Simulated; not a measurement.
# La2Te3, r2SCAN: a self-consistent calculation at fixed positions

Program: an electronic-structure code (development build), plane waves with its own PAW datasets. The cell is a known structure type with other elements put in, at an estimated volume. It was generated, and needn't be a real material.

## Input

Lengths are in Å, energies in eV and positions fractional. Keys for the starting density, mixing and convergence are left out.

```yaml
crystal:
  lattice:
    - [4.406854, 0.0, 0.0]
    - [-2.203427, 3.816454, 0.0]
    - [-2.203427, 1.272151, 9.923823]
  atoms:
    - { symbol: La, position: [0.188, 0.812, 0.564] }
    - { symbol: La, position: [0.598, 0.402, 0.794] }
    - { symbol: Te, position: [0.389, 0.611, 0.167] }
    - { symbol: Te, position: [0.8, 0.2, 0.4] }
    - { symbol: Te, position: [0.0, 0.0, 0.0] }
kpoints:
  mp_grid: { grid: [5, 5, 2], shift: [0.0, 0.0, 0.5] }
magnetization:
  spin_polarized: false
scf:
  occupations: { method: fermi_dirac }
  lower_state_search: "off"
hamiltonian:
  pseudopotentials: { kind: paw }
  xc: r2scan
basis:
  ecutwfc: 500
```

## Result

- Free energy: -33515.1029 eV per cell, -6703.0206 eV per atom (its zero depends on the PAW datasets)
- Energy extrapolated to zero smearing: -33514.9941 eV per cell
- Valence electrons: 70
- k-points at the start of the run: 15
- Spin: not polarised

Electrons near each atom are the smooth valence density's integral over a sphere (radii in Å: La 1.40, Te 1.40). The spheres may overlap, only waves up to 11 Å⁻¹ are summed, and the values aren't ionic charges.

| Atom | Electrons |
|---|---|
| La 1 | 8.35 |
| La 2 | 8.27 |
| Te 3 | 13.99 |
| Te 4 | 14.20 |
| Te 5 | 14.12 |

Long-wave Fourier components of the smooth valence density, as its integral over the cell times exp(-iG·r), in electrons:

| h k l | d, Å | Re | Im |
|---|---|---|---|
| 0 0 1 | 9.924 | 4.01 | -8.66 |
| 0 0 2 | 4.962 | 9.26 | -0.19 |
| 0 1 0 | 3.785 | 3.71 | -1.58 |
| 1 0 0 | 3.785 | 3.71 | 1.58 |
| 1 -1 -1 | 3.785 | 3.71 | -1.58 |
| 0 1 1 | 3.697 | 1.94 | 8.51 |
| 1 0 -1 | 3.697 | 1.94 | -8.51 |
| 1 -1 0 | 3.697 | 1.94 | 8.51 |
| 1 -1 -2 | 3.396 | 0.16 | 4.48 |
| 0 1 -1 | 3.396 | 0.16 | 4.48 |
| 1 0 1 | 3.396 | 0.16 | -4.48 |
| 0 0 3 | 3.308 | -1.98 | -8.35 |
| 0 1 2 | 3.213 | 37.7 | 5.23 |
| 1 0 -2 | 3.213 | 37.7 | -5.23 |

This state isn't known to be the ground state.
